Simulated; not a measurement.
# Rb2BeAu2, PBE: a self-consistent calculation at fixed positions

Program: an electronic-structure code (development build), plane waves with its own PAW datasets. The cell is a crystal's, with a point defect. It was generated, and needn't be a real material.

## Input

Lengths are in Å, energies in eV and positions fractional. Keys for the starting density, mixing and convergence are left out.

```yaml
crystal:
  lattice:
    - [0.145401, 5.29358, 0.15876]
    - [4.816945, 0.132042, 0.035994]
    - [2.442568, 2.558179, -5.140503]
  atoms:
    - { symbol: Rb, position: [0.726034, 0.201374, 0.559937] }
    - { symbol: Rb, position: [0.344359, 0.775245, 0.409325] }
    - { symbol: Be, position: [0.06861, 0.941086, 0.005505] }
    - { symbol: Au, position: [0.735013, 0.446706, 0.9816] }
    - { symbol: Au, position: [0.279255, 0.489786, 0.007119] }
kpoints:
  mp_grid: { grid: [4, 4, 4], shift: [0.5, 0.0, 0.5] }
magnetization:
  spin_polarized: false
scf:
  occupations: { method: fermi_dirac }
  lower_state_search: "off"
hamiltonian:
  pseudopotentials: { kind: paw }
  xc: pbe
basis:
  ecutwfc: 420
```

## Result

- Free energy: -32924.7213 eV per cell, -6584.9443 eV per atom (its zero depends on the PAW datasets)
- Energy extrapolated to zero smearing: -32924.6845 eV per cell
- Valence electrons: 58
- k-points at the start of the run: 32
- Spin: not polarised

Electrons near each atom are the smooth valence density's integral over a sphere (radii in Å: Rb 1.40, Be 1.31, Au 1.40). The spheres may overlap, only waves up to 11 Å⁻¹ are summed, and the values aren't ionic charges.

| Atom | Electrons |
|---|---|
| Rb 1 | 7.50 |
| Rb 2 | 7.51 |
| Be 3 | 1.41 |
| Au 4 | 17.96 |
| Au 5 | 18.01 |

Long-wave Fourier components of the smooth valence density, as its integral over the cell times exp(-iG·r), in electrons:

| h k l | d, Å | Re | Im |
|---|---|---|---|
| 0 0 1 | 5.231 | 21.8 | -0.05 |
| 1 0 0 | 4.830 | -7.76 | 0.71 |
| 1 0 1 | 4.606 | -6.92 | -0.30 |
| 0 1 0 | 4.392 | -25.5 | -5.31 |
| 0 1 1 | 4.351 | -24.6 | -5.98 |
| 1 1 1 | 3.656 | -0.19 | 2.20 |
| 1 -1 0 | 3.464 | -8.83 | 2.30 |
| 1 1 0 | 3.070 | 13.9 | -0.09 |
| 1 0 -1 | 2.992 | 4.93 | -1.98 |
| 1 1 2 | 2.929 | 17.4 | 2.40 |
| 1 -1 -1 | 2.929 | 4.70 | -2.36 |
| 1 -1 1 | 2.849 | 9.24 | -2.16 |
| 0 1 -1 | 2.840 | -26.5 | -3.33 |
| 1 0 2 | 2.834 | -2.07 | -0.47 |

This state isn't known to be the ground state.
